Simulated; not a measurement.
# Ir6Hf2B8, r2SCAN: a self-consistent calculation at fixed positions

Program: an electronic-structure code (development build), plane waves with its own PAW datasets. The cell is strained, with displaced atoms. It was generated, and needn't be a real material.

## Input

Lengths are in Å, energies in eV and positions fractional. Keys for the starting density, mixing and convergence are left out.

```yaml
crystal:
  lattice:
    - [7.438355, -0.00184, 0.087035]
    - [-3.720771, 6.610652, -0.030572]
    - [0.040208, 0.006906, 3.564013]
  atoms:
    - { symbol: Ir, position: [0.084525, 0.344333, 0.264377] }
    - { symbol: Ir, position: [0.762429, 0.069522, 0.731842] }
    - { symbol: Ir, position: [0.668306, 0.739219, 0.233833] }
    - { symbol: Ir, position: [0.920561, 0.663144, 0.741326] }
    - { symbol: Ir, position: [0.269251, 0.92557, 0.237843] }
    - { symbol: Ir, position: [0.333253, 0.247267, 0.763236] }
    - { symbol: Hf, position: [0.337048, 0.683954, 0.778588] }
    - { symbol: Hf, position: [0.660834, 0.32764, 0.289782] }
    - { symbol: B, position: [0.005551, 0.008222, 0.024948] }
    - { symbol: B, position: [0.0018, 0.004819, 0.516315] }
    - { symbol: B, position: [0.401809, 0.42841, 0.243036] }
    - { symbol: B, position: [0.964016, 0.390723, 0.744723] }
    - { symbol: B, position: [0.545715, 0.948758, 0.249578] }
    - { symbol: B, position: [0.600197, 0.549568, 0.727793] }
    - { symbol: B, position: [0.058032, 0.604763, 0.289825] }
    - { symbol: B, position: [0.437547, 0.049644, 0.716939] }
kpoints:
  mp_grid: { grid: [3, 3, 5], shift: [0.5, 0.5, 0.5] }
magnetization:
  spin_polarized: false
scf:
  occupations: { method: cold, width: 0.1852 }
  lower_state_search: "off"
hamiltonian:
  pseudopotentials: { kind: paw }
  xc: r2scan
basis:
  ecutwfc: 500
```

## Result

- Free energy: -104418.2060 eV per cell, -6526.1379 eV per atom (its zero depends on the PAW datasets)
- Energy extrapolated to zero smearing: -104418.1997 eV per cell
- Valence electrons: 178
- k-points at the start of the run: 23
- Spin: not polarised

Electrons near each atom are the smooth valence density's integral over a sphere (radii in Å: Ir 1.40, Hf 1.40, B 1.15). The spheres may overlap, only waves up to 11 Å⁻¹ are summed, and the values aren't ionic charges.

| Atom | Electrons |
|---|---|
| Ir 1 | 16.60 |
| Ir 2 | 16.40 |
| Ir 3 | 16.42 |
| Ir 4 | 16.44 |
| Ir 5 | 16.68 |
| Ir 6 | 16.62 |
| Hf 7 | 24.18 |
| Hf 8 | 24.17 |
| B 9 | 3.06 |
| B 10 | 3.10 |
| B 11 | 3.26 |
| B 12 | 3.28 |
| B 13 | 3.31 |
| B 14 | 3.25 |
| B 15 | 3.30 |
| B 16 | 3.42 |

Long-wave Fourier components of the smooth valence density, as the integral over the cell of the density times exp(-iG·r), in electrons:

| h k l | d, Å | Re | Im |
|---|---|---|---|
| 0 1 0 | 6.610 | -9.25 | 0.97 |
| 1 -1 0 | 6.483 | -12.7 | -0.85 |
| 1 0 0 | 6.480 | -13.1 | -1.09 |
| 1 -2 0 | 3.792 | 11.3 | 4.59 |
| 1 1 0 | 3.790 | 7.47 | -2.15 |
| 2 -1 0 | 3.718 | 8.94 | 8.34 |
| 0 0 1 | 3.563 | -2.35 | 0.19 |
| 0 2 0 | 3.305 | -31.5 | 0.72 |
| 2 -2 0 | 3.242 | -28.4 | -0.56 |
| 2 0 0 | 3.240 | -28.2 | 3.56 |
| 1 0 1 | 3.152 | 13.4 | -5.75 |
| 1 -1 1 | 3.147 | -13.1 | 5.16 |
| 0 1 1 | 3.142 | -16.1 | 10.3 |
| 0 1 -1 | 3.131 | 18.8 | 5.75 |

This state isn't known to be the ground state.
